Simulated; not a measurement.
# V2O6La2, r2SCAN: a self-consistent calculation at fixed positions

Program: an electronic-structure code (development build), plane waves with its own PAW datasets. The cell is a known structure type with other elements put in, at an estimated volume. It was generated, and needn't be a real material.

## Input

Lengths are in Å, energies in eV and positions fractional. Keys for the starting density, mixing and convergence are left out.

```yaml
crystal:
  lattice:
    - [4.08682835, 0.0, 0.0]
    - [0.0, 4.08682835, 0.0]
    - [0.0, 0.0, 8.17365671]
  atoms:
    - { symbol: V, position: [0.0, 0.0, 0.0], spin: 2.0 }
    - { symbol: V, position: [0.0, 0.0, 0.5], spin: -2.0 }
    - { symbol: O, position: [0.5, 0.0, 0.0] }
    - { symbol: O, position: [0.5, 0.0, 0.5] }
    - { symbol: O, position: [0.0, 0.5, 0.0] }
    - { symbol: O, position: [0.0, 0.5, 0.5] }
    - { symbol: O, position: [0.0, 0.0, 0.25] }
    - { symbol: O, position: [0.0, 0.0, 0.75] }
    - { symbol: La, position: [0.5, 0.5, 0.25] }
    - { symbol: La, position: [0.5, 0.5, 0.75] }
kpoints:
  mp_grid: { grid: [5, 5, 3], shift: [0.0, 0.0, 0.0] }
magnetization:
  spin_polarized: true
scf:
  occupations: { method: gaussian, width: 0.0776 }
  lower_state_search: "off"
hamiltonian:
  pseudopotentials: { kind: paw }
  xc: r2scan
basis:
  ecutwfc: 500
```

## Result

- Free energy: -21790.3574 eV per cell, -2179.0357 eV per atom (its zero depends on the PAW datasets)
- Energy extrapolated to zero smearing: -21790.3475 eV per cell
- Valence electrons: 84
- k-points at the start of the run: 12
- Spin: collinear
- Total spin moment of the cell: about 0.0 μB

Electrons near each atom are the smooth valence density's integral over a sphere (radii in Å: V 1.40, O 0.95, La 1.40). The spheres may overlap, only waves up to 11 Å⁻¹ are summed, and the values aren't ionic charges. The spin moments are the program's own, from other spheres that don't overlap.

| Atom | Electrons | Spin moment, μB |
|---|---|---|
| V 1 | 12.61 | 1.49 |
| V 2 | 12.61 | -1.49 |
| O 3 | 5.68 | -0.03 |
| O 4 | 5.68 | 0.03 |
| O 5 | 5.68 | -0.03 |
| O 6 | 5.68 | 0.03 |
| O 7 | 5.69 | 0.00 |
| O 8 | 5.69 | 0.00 |
| La 9 | 7.96 | 0.00 |
| La 10 | 7.96 | 0.00 |

Long-wave Fourier components of the smooth valence density, as the integral over the cell of the density times exp(-iG·r), in electrons:

| h k l | d, Å | Re | Im |
|---|---|---|---|
| 0 0 2 | 4.087 | 18.2 | 0.00 |
| 0 1 0 | 4.087 | 18.4 | 0.00 |
| 1 0 0 | 4.087 | 18.4 | 0.00 |
| 0 1 2 | 2.890 | 14.6 | 0.00 |
| 0 1 -2 | 2.890 | 14.6 | 0.00 |
| 1 0 2 | 2.890 | 14.6 | 0.00 |
| 1 0 -2 | 2.890 | 14.6 | 0.00 |
| 1 1 0 | 2.890 | 14.6 | 0.00 |
| 1 -1 0 | 2.890 | 14.6 | 0.00 |
| 1 1 2 | 2.360 | -13.5 | 0.00 |
| 1 1 -2 | 2.360 | -13.5 | 0.00 |
| 1 -1 2 | 2.360 | -13.5 | 0.00 |
| 1 -1 -2 | 2.360 | -13.5 | 0.00 |
| 0 0 4 | 2.043 | 33.2 | 0.00 |

This state isn't known to be the ground state.
